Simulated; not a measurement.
# Ge4Nd4Co4, a composed functional: a self-consistent calculation at fixed positions

Program: an electronic-structure code (development build), plane waves with its own PAW datasets. The cell is a slab in vacuum. It was generated, and needn't be a real material.

## Input

Lengths are in Å, energies in eV and positions fractional. Keys for the starting density, mixing and convergence are left out.

```yaml
crystal:
  lattice:
    - [7.914313, 0.0, 0.0]
    - [0.272215, -4.182641, 0.0]
    - [0.0, 0.0, 23.53943204]
  atoms:
    - { symbol: Ge, position: [0.888013, 0.500492, 0.38999671] }
    - { symbol: Ge, position: [0.160716, 0.485851, 0.54312315] }
    - { symbol: Ge, position: [0.296447, 0.01258, 0.4077451] }
    - { symbol: Ge, position: [0.570505, 0.00399, 0.56251401] }
    - { symbol: Nd, position: [0.519436, 0.504366, 0.46873383] }
    - { symbol: Nd, position: [0.792703, 0.487136, 0.61883786] }
    - { symbol: Nd, position: [0.940403, 0.994404, 0.4862018] }
    - { symbol: Nd, position: [0.198376, 0.990573, 0.63890378] }
    - { symbol: Co, position: [0.034725, 0.009203, 0.36109622] }
    - { symbol: Co, position: [0.291042, 0.004097, 0.51237222] }
    - { symbol: Co, position: [0.156816, 0.501419, 0.43823179] }
    - { symbol: Co, position: [0.429116, 0.500658, 0.58994079] }
kpoints:
  mp_grid: { grid: [3, 4, 1], shift: [0.0, 0.0, 0.0] }
magnetization:
  spin_polarized: false
scf:
  occupations: { method: methfessel_paxton, width: 0.0597 }
  lower_state_search: "off"
hamiltonian:
  pseudopotentials: { kind: paw }
  xc: { exchange: rpw86, correlation: none }
efield:
  axis: 3
  dipole_correction: true
  amplitude: 0.0
basis:
  ecutwfc: 420
```

## Result

- Free energy: -66798.5719 eV per cell, -5566.5477 eV per atom (its zero depends on the PAW datasets)
- Energy extrapolated to zero smearing: -66798.5657 eV per cell
- Valence electrons: 180
- k-points at the start of the run: 7
- Spin: not polarised

Electrons near each atom are the smooth valence density's integral over a sphere (radii in Å: Ge 1.40, Nd 1.40, Co 1.39). The spheres may overlap, only waves up to 11 Å⁻¹ are summed, and the values aren't ionic charges.

| Atom | Electrons |
|---|---|
| Ge 1 | 12.96 |
| Ge 2 | 13.31 |
| Ge 3 | 13.11 |
| Ge 4 | 13.17 |
| Nd 5 | 11.56 |
| Nd 6 | 11.48 |
| Nd 7 | 11.58 |
| Nd 8 | 11.50 |
| Co 9 | 16.40 |
| Co 10 | 16.87 |
| Co 11 | 16.79 |
| Co 12 | 16.73 |

Long-wave Fourier components of the smooth valence density, as the integral over the cell of the density times exp(-iG·r), in electrons:

| h k l | d, Å | Re | Im |
|---|---|---|---|
| 0 0 1 | 23.539 | -152 | -0.43 |
| 0 0 2 | 11.770 | 85.6 | 0.79 |
| 1 0 0 | 7.898 | 13.7 | -43.0 |
| 0 0 3 | 7.846 | -15.6 | 0.09 |
| 1 0 1 | 7.487 | -8.46 | 14.5 |
| 1 0 -1 | 7.487 | -4.60 | 62.5 |
| 1 0 2 | 6.558 | -4.34 | 9.13 |
| 1 0 -2 | 6.558 | -13.3 | -64.1 |
| 0 0 4 | 5.885 | -26.8 | -2.99 |
| 1 0 3 | 5.566 | 12.6 | -17.5 |
| 1 0 -3 | 5.566 | 25.9 | 48.9 |
| 1 0 4 | 4.719 | -9.09 | 10.5 |
| 1 0 -4 | 4.719 | -21.8 | -25.0 |
| 0 0 5 | 4.708 | 32.9 | 6.61 |

A later search on this cell and these settings reached a lower state, so the state above isn't the ground state. Spin polarisation was switched off, and a magnetic state may lie much lower.
